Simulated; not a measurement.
# O2Cl2F2, a composed functional: a self-consistent calculation at fixed positions

Program: an electronic-structure code (development build), plane waves with its own PAW datasets. The cell is a known structure type with other elements put in, then strained and with its atoms displaced. It was generated, and needn't be a real material.

## Input

Lengths are in Å, energies in eV and positions fractional. Keys for the starting density, mixing and convergence are left out.

```yaml
crystal:
  lattice:
    - [3.445606, 0.003543, 0.001565]
    - [0.003543, 3.464131, -0.00179]
    - [0.00274, -0.003135, 6.06661]
  atoms:
    - { symbol: O, position: [0.178571, 0.28942, 0.187841] }
    - { symbol: O, position: [0.7611, 0.699317, 0.805973] }
    - { symbol: Cl, position: [0.212635, 0.209362, 0.657755] }
    - { symbol: Cl, position: [0.750153, 0.789365, 0.355528] }
    - { symbol: F, position: [0.774643, 0.291811, 0.987987] }
    - { symbol: F, position: [0.217903, 0.743262, 0.038886] }
kpoints:
  mp_grid: { grid: [5, 5, 3], shift: [0.0, 0.0, 0.0] }
magnetization:
  spin_polarized: false
scf:
  occupations: { method: fermi_dirac }
  lower_state_search: "off"
hamiltonian:
  pseudopotentials: { kind: paw }
  xc: { exchange: { rpw86: 0.3, rpbe: 0.7 }, correlation: pbe }
basis:
  ecutwfc: 420
```

## Result

- Free energy: -4919.0627 eV per cell, -819.8438 eV per atom (its zero depends on the PAW datasets)
- Energy extrapolated to zero smearing: -4918.9366 eV per cell
- Valence electrons: 40
- k-points at the start of the run: 38
- Spin: not polarised

Electrons near each atom are the smooth valence density's integral over a sphere (radii in Å: O 0.95, Cl 1.28, F 0.96). The spheres may overlap, only waves up to 11 Å⁻¹ are summed, and the values aren't ionic charges.

| Atom | Electrons |
|---|---|
| O 1 | 5.13 |
| O 2 | 5.13 |
| Cl 3 | 5.87 |
| Cl 4 | 5.88 |
| F 5 | 6.48 |
| F 6 | 6.48 |

Long-wave Fourier components of the smooth valence density, as its integral over the cell times exp(-iG·r), in electrons:

| h k l | d, Å | Re | Im |
|---|---|---|---|
| 0 0 1 | 6.067 | 10.1 | -0.72 |
| 0 1 0 | 3.464 | -2.22 | 0.16 |
| 1 0 0 | 3.446 | 5.17 | 0.59 |
| 0 0 2 | 3.033 | 1.62 | -1.72 |
| 0 1 -1 | 3.010 | -2.77 | -0.04 |
| 0 1 1 | 3.007 | -3.88 | -0.59 |
| 1 0 1 | 2.997 | -1.52 | -1.03 |
| 1 0 -1 | 2.995 | 5.78 | 0.81 |
| 1 1 0 | 2.445 | -2.54 | -2.88 |
| 1 -1 0 | 2.440 | 1.43 | 0.20 |
| 0 1 -2 | 2.283 | 5.06 | 0.00 |
| 0 1 2 | 2.281 | -5.51 | -0.25 |
| 1 0 2 | 2.278 | -10.6 | -1.15 |
| 1 0 -2 | 2.276 | 10.7 | 1.90 |

This state isn't known to be the ground state.
